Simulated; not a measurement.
# LaCo2B2, PBE: a self-consistent calculation at fixed positions

Program: an electronic-structure code (development build), plane waves with its own PAW datasets. The cell is strained, with displaced atoms. It was generated, and needn't be a real material.

## Input

Lengths are in Å, energies in eV and positions fractional. Keys for the starting density, mixing and convergence are left out.

```yaml
crystal:
  lattice:
    - [-0.00103, 3.469996, 0.028187]
    - [3.611876, -0.00103, -0.039384]
    - [1.861055, 1.694667, -5.005683]
  atoms:
    - { symbol: La, position: [0.023347, 0.034763, 0.935445] }
    - { symbol: Co, position: [0.774341, 0.247167, 0.513133] }
    - { symbol: Co, position: [0.311058, 0.757099, 0.453372] }
    - { symbol: B, position: [0.377857, 0.321199, 0.254175] }
    - { symbol: B, position: [0.610896, 0.639177, 0.742769] }
kpoints:
  mp_grid: { grid: [6, 5, 4], shift: [0.5, 0.0, 0.5] }
magnetization:
  spin_polarized: false
scf:
  occupations: { method: fermi_dirac }
  lower_state_search: "off"
hamiltonian:
  pseudopotentials: { kind: paw }
  xc: pbe
basis:
  ecutwfc: 420
```

## Result

- Free energy: -16814.7441 eV per cell, -3362.9488 eV per atom (its zero depends on the PAW datasets)
- Energy extrapolated to zero smearing: -16814.6944 eV per cell
- Valence electrons: 51
- k-points at the start of the run: 60
- Spin: not polarised

Electrons near each atom are the smooth valence density's integral over a sphere (radii in Å: La 1.40, Co 1.39, B 1.15). The spheres may overlap, only waves up to 11 Å⁻¹ are summed, and the values aren't ionic charges.

| Atom | Electrons |
|---|---|
| La 1 | 8.51 |
| Co 2 | 17.23 |
| Co 3 | 17.21 |
| B 4 | 2.83 |
| B 5 | 2.85 |

Long-wave Fourier components of the smooth valence density, as its integral over the cell times exp(-iG·r), in electrons:

| h k l | d, Å | Re | Im |
|---|---|---|---|
| 0 0 1 | 4.999 | -22.9 | -0.17 |
| 0 1 1 | 3.421 | 6.37 | 0.93 |
| 0 1 0 | 3.373 | 3.90 | -1.28 |
| 1 0 0 | 3.294 | -0.65 | 0.05 |
| 1 0 1 | 3.262 | 0.58 | 1.39 |
| 1 -1 0 | 2.502 | -17.2 | 5.73 |
| 1 1 1 | 2.502 | -17.6 | 4.45 |
| 0 0 2 | 2.499 | 20.5 | 6.35 |
| 0 1 2 | 2.476 | -4.10 | 0.16 |
| 1 0 -1 | 2.423 | 9.60 | -3.69 |
| 0 1 -1 | 2.423 | -1.22 | -0.69 |
| 1 0 2 | 2.384 | 8.92 | 1.23 |
| 1 -1 -1 | 2.262 | 21.4 | -7.89 |
| 1 1 2 | 2.240 | 22.3 | -0.57 |

This state isn't known to be the ground state.
